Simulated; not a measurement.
# Al3Y3Ge2Ni, PBE: a self-consistent calculation at fixed positions

Program: an electronic-structure code (development build), plane waves with its own PAW datasets. The cell is strained, with displaced atoms. It was generated, and needn't be a real material.

## Input

Lengths are in Å, energies in eV and positions fractional. Keys for the starting density, mixing and convergence are left out.

```yaml
crystal:
  lattice:
    - [3.469684, 5.981544, -0.12572]
    - [-3.552328, 6.029259, 0.033638]
    - [-0.095332, -0.031804, 4.112847]
  atoms:
    - { symbol: Al, position: [0.245673, 0.80603, 0.455537] }
    - { symbol: Al, position: [0.756789, 0.003835, 0.47353] }
    - { symbol: Al, position: [0.026961, 0.225547, 0.453801] }
    - { symbol: "Y", position: [0.599069, 0.39815, 0.98494] }
    - { symbol: "Y", position: [0.381572, 0.991013, 0.011501] }
    - { symbol: "Y", position: [0.01708, 0.636926, 0.983029] }
    - { symbol: Ge, position: [0.338276, 0.317921, 0.538233] }
    - { symbol: Ge, position: [0.733252, 0.614268, 0.502968] }
    - { symbol: Ni, position: [0.008094, 0.00966, 0.999179] }
kpoints:
  mp_grid: { grid: [3, 3, 5], shift: [0.0, 0.5, 0.0] }
magnetization:
  spin_polarized: false
scf:
  occupations: { method: fermi_dirac }
  lower_state_search: "off"
hamiltonian:
  pseudopotentials: { kind: paw }
  xc: pbe
basis:
  ecutwfc: 420
```

## Result

- Free energy: -27593.2643 eV per cell, -3065.9183 eV per atom (its zero depends on the PAW datasets)
- Energy extrapolated to zero smearing: -27593.1983 eV per cell
- Valence electrons: 88
- k-points at the start of the run: 23
- Spin: not polarised

Electrons near each atom are the smooth valence density's integral over a sphere (radii in Å: Al 1.40, Y 1.40, Ge 1.40, Ni 1.38). The spheres may overlap, only waves up to 11 Å⁻¹ are summed, and the values aren't ionic charges.

| Atom | Electrons |
|---|---|
| Al 1 | 2.27 |
| Al 2 | 2.12 |
| Al 3 | 2.34 |
| Y 4 | 8.96 |
| Y 5 | 9.11 |
| Y 6 | 9.03 |
| Ge 7 | 13.16 |
| Ge 8 | 13.12 |
| Ni 9 | 17.96 |

Long-wave Fourier components of the smooth valence density, as its integral over the cell times exp(-iG·r), in electrons:

| h k l | d, Å | Re | Im |
|---|---|---|---|
| 0 1 0 | 6.096 | 1.07 | -2.42 |
| 1 0 0 | 6.021 | 6.03 | -1.19 |
| 1 1 0 | 6.004 | 2.08 | -1.30 |
| 0 0 1 | 4.109 | 10.8 | 2.95 |
| 1 -1 0 | 3.508 | 24.9 | -21.2 |
| 1 2 0 | 3.498 | 24.4 | -11.3 |
| 1 0 -1 | 3.472 | 15.6 | -2.57 |
| 0 1 1 | 3.459 | 24.7 | 0.13 |
| 2 1 0 | 3.456 | 24.9 | 6.32 |
| 1 1 -1 | 3.417 | 26.6 | 0.64 |
| 1 1 1 | 3.366 | 20.6 | -1.69 |
| 0 1 -1 | 3.358 | 20.5 | 5.47 |
| 1 0 1 | 3.321 | 17.8 | -4.51 |
| 0 2 0 | 3.048 | 14.2 | -3.37 |

This state isn't known to be the ground state.
